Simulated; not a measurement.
# Ag4Hg2S3, PBE: a self-consistent calculation at fixed positions

Program: an electronic-structure code (development build), plane waves with its own PAW datasets. The cell is a crystal's, with a point defect. It was generated, and needn't be a real material.

## Input

Lengths are in Å, energies in eV and positions fractional. Keys for the starting density, mixing and convergence are left out.

```yaml
crystal:
  lattice:
    - [4.105354, -0.031526, 0.00433]
    - [-0.062476, 8.11629, 0.011038]
    - [-1.96222, 0.023793, 6.420243]
  atoms:
    - { symbol: Ag, position: [0.633866, 0.153749, 0.419213] }
    - { symbol: Ag, position: [0.323801, 0.662268, 0.066471] }
    - { symbol: Ag, position: [0.382151, 0.846874, 0.596922] }
    - { symbol: Ag, position: [0.668481, 0.355111, 0.924509] }
    - { symbol: Hg, position: [0.972471, 0.985414, 0.010147] }
    - { symbol: Hg, position: [0.014471, 0.502232, 0.50942] }
    - { symbol: S, position: [0.212744, 0.382249, 0.243289] }
    - { symbol: S, position: [0.796615, 0.882494, 0.256085] }
    - { symbol: S, position: [0.187818, 0.126793, 0.730457] }
kpoints:
  mp_grid: { grid: [5, 3, 3], shift: [0.0, 0.0, 0.5] }
magnetization:
  spin_polarized: false
scf:
  occupations: { method: fermi_dirac }
  lower_state_search: "off"
hamiltonian:
  pseudopotentials: { kind: paw }
  xc: pbe
basis:
  ecutwfc: 420
```

## Result

- Free energy: -60693.5249 eV per cell, -6743.7250 eV per atom (its zero depends on the PAW datasets)
- Energy extrapolated to zero smearing: -60693.5124 eV per cell
- Valence electrons: 134
- k-points at the start of the run: 23
- Spin: not polarised

Electrons near each atom are the smooth valence density's integral over a sphere (radii in Å: Ag 1.40, Hg 1.40, S 1.32). The spheres may overlap, only waves up to 11 Å⁻¹ are summed, and the values aren't ionic charges.

| Atom | Electrons |
|---|---|
| Ag 1 | 17.94 |
| Ag 2 | 17.86 |
| Ag 3 | 17.84 |
| Ag 4 | 17.84 |
| Hg 5 | 18.75 |
| Hg 6 | 18.54 |
| S 7 | 5.30 |
| S 8 | 5.49 |
| S 9 | 5.19 |

Long-wave Fourier components of the smooth valence density, as its integral over the cell times exp(-iG·r), in electrons:

| h k l | d, Å | Re | Im |
|---|---|---|---|
| 0 1 0 | 8.116 | 3.67 | -0.84 |
| 0 0 1 | 6.422 | 1.22 | -2.75 |
| 0 1 1 | 5.043 | 0.82 | 4.16 |
| 0 1 -1 | 5.029 | -0.38 | 2.60 |
| 0 2 0 | 4.058 | 9.81 | 7.28 |
| 1 0 0 | 3.927 | -1.60 | -1.62 |
| 1 0 -1 | 3.893 | 1.19 | 4.58 |
| 1 -1 0 | 3.554 | -33.1 | 5.90 |
| 1 -1 -1 | 3.531 | 25.3 | 2.43 |
| 1 1 0 | 3.516 | 26.9 | 5.85 |
| 1 1 -1 | 3.489 | 24.1 | 0.01 |
| 0 2 1 | 3.435 | -15.8 | 4.61 |
| 0 2 -1 | 3.426 | 14.1 | 4.73 |
| 0 0 2 | 3.211 | 45.5 | -4.27 |

This state isn't known to be the ground state.
